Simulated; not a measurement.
# Si2Cu2Lu2, PBE: a self-consistent calculation at fixed positions

Program: an electronic-structure code (development build), plane waves with its own PAW datasets. The cell is strained, with displaced atoms. It was generated, and needn't be a real material.

## Input

Lengths are in Å, energies in eV and positions fractional. Keys for the starting density, mixing and convergence are left out.

```yaml
crystal:
  lattice:
    - [2.055364, 3.706745, 0.052887]
    - [-2.080751, 3.721402, -0.018178]
    - [0.121138, 0.034159, 6.976627]
  atoms:
    - { symbol: Si, position: [0.341698, 0.322748, 0.755152] }
    - { symbol: Si, position: [0.619217, 0.695662, 0.257369] }
    - { symbol: Cu, position: [0.334558, 0.350199, 0.247304] }
    - { symbol: Cu, position: [0.593872, 0.731057, 0.746123] }
    - { symbol: Lu, position: [0.998742, 0.986095, 0.994771] }
    - { symbol: Lu, position: [0.976406, 0.992633, 0.517679] }
kpoints:
  mp_grid: { grid: [5, 5, 3], shift: [0.0, 0.5, 0.5] }
magnetization:
  spin_polarized: false
scf:
  occupations: { method: fermi_dirac }
  lower_state_search: "off"
hamiltonian:
  pseudopotentials: { kind: paw }
  xc: pbe
basis:
  ecutwfc: 420
```

## Result

- Free energy: -43989.9109 eV per cell, -7331.6518 eV per atom (its zero depends on the PAW datasets)
- Energy extrapolated to zero smearing: -43989.8717 eV per cell
- Valence electrons: 96
- k-points at the start of the run: 38
- Spin: not polarised

Electrons near each atom are the smooth valence density's integral over a sphere (radii in Å: Si 1.40, Cu 1.40, Lu 1.40). The spheres may overlap, only waves up to 11 Å⁻¹ are summed, and the values aren't ionic charges.

| Atom | Electrons |
|---|---|
| Si 1 | 3.62 |
| Si 2 | 3.42 |
| Cu 3 | 18.75 |
| Cu 4 | 18.89 |
| Lu 5 | 22.91 |
| Lu 6 | 22.92 |

Long-wave Fourier components of the smooth valence density, as the integral over the cell of the density times exp(-iG·r), in electrons:

| h k l | d, Å | Re | Im |
|---|---|---|---|
| 0 0 1 | 6.973 | -0.05 | 3.28 |
| 1 1 0 | 3.714 | 22.7 | 5.87 |
| 0 1 0 | 3.623 | 25.4 | 5.52 |
| 1 0 0 | 3.601 | 14.4 | -2.17 |
| 0 0 2 | 3.487 | 2.61 | -3.91 |
| 1 1 1 | 3.291 | 24.9 | 0.46 |
| 1 1 -1 | 3.265 | -24.0 | -2.63 |
| 0 1 -1 | 3.249 | 24.7 | -9.49 |
| 1 0 1 | 3.246 | -19.1 | -5.08 |
| 0 1 1 | 3.182 | -24.7 | 9.54 |
| 1 0 -1 | 3.155 | 20.0 | -0.88 |
| 1 1 2 | 2.554 | 42.5 | 2.12 |
| 1 0 2 | 2.550 | 49.4 | 4.93 |
| 0 1 -2 | 2.545 | 39.8 | 1.64 |

This state isn't known to be the ground state.
